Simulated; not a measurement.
# Os2Si2La, PBE0: a self-consistent calculation at fixed positions

Program: an electronic-structure code (development build), plane waves with its own PAW datasets. The cell is strained, with displaced atoms. It was generated, and needn't be a real material.

## Input

Lengths are in Å, energies in eV and positions fractional. Keys for the starting density, mixing and convergence are left out.

```yaml
crystal:
  lattice:
    - [-0.040567, 4.097749, -0.029859]
    - [4.027814, -0.040567, -0.008487]
    - [2.00379, 2.064358, -4.878476]
  atoms:
    - { symbol: Os, position: [0.749064, 0.248191, 0.512925], spin: 2.0 }
    - { symbol: Os, position: [0.278604, 0.754778, 0.485391], spin: 2.0 }
    - { symbol: Si, position: [0.392379, 0.400344, 0.229668] }
    - { symbol: Si, position: [0.656681, 0.60023, 0.736622] }
    - { symbol: La, position: [0.978878, 0.017731, 0.005961] }
kpoints:
  mp_grid: { grid: [3, 3, 2], shift: [0, 0, 0] }
magnetization:
  spin_polarized: true
scf:
  occupations: { method: gaussian, width: 0.0115 }
hamiltonian:
  pseudopotentials: { kind: paw }
  xc: pbe0
basis:
  ecutwfc: 420
```

## Result

The hybrid ran on the mesh above. Its free energy and density were then corrected to a 5×5×4 mesh, by adding the change that a PBE run showed between the two meshes.

- Free energy: -30295.5651 eV per cell, -6059.1130 eV per atom (its zero depends on the PAW datasets)
- Valence electrons: 51
- k-points at the start of the run: 10
- Spin: collinear
- Total spin moment of the cell: about 0.0 μB

Electrons near each atom are the smooth valence density's integral over a sphere (radii in Å: Os 1.40, Si 1.40, La 1.40). The spheres may overlap, only waves up to 11 Å⁻¹ are summed, and the values aren't ionic charges. The spin moments are the program's own, from other spheres that don't overlap.

| Atom | Electrons | Spin moment, μB |
|---|---|---|
| Os 1 | 15.34 | 0.01 |
| Os 2 | 15.31 | 0.02 |
| Si 3 | 4.20 | 0.00 |
| Si 4 | 4.54 | 0.00 |
| La 5 | 8.37 | 0.01 |

Long-wave Fourier components of the smooth valence density, as its integral over the cell times exp(-iG·r), in electrons:

| h k l | d, Å | Re | Im |
|---|---|---|---|
| 0 0 1 | 4.859 | -18.2 | -0.38 |
| 1 0 1 | 3.795 | 2.99 | 0.67 |
| 1 0 0 | 3.755 | 1.08 | 1.32 |
| 0 1 1 | 3.726 | 4.85 | -1.06 |
| 0 1 0 | 3.715 | 3.08 | -0.62 |
| 1 -1 0 | 2.901 | -11.9 | 1.95 |
| 1 1 1 | 2.844 | -11.7 | 1.43 |
| 1 0 2 | 2.559 | 4.96 | 0.11 |
| 0 1 2 | 2.530 | 1.41 | -0.32 |
| 1 0 -1 | 2.523 | 6.25 | -0.01 |
| 0 1 -1 | 2.519 | 1.88 | -0.24 |
| 1 -1 1 | 2.499 | 17.4 | -0.50 |
| 1 -1 -1 | 2.483 | 16.6 | -0.39 |
| 1 1 2 | 2.469 | 16.8 | -1.37 |

This state isn't known to be the ground state.
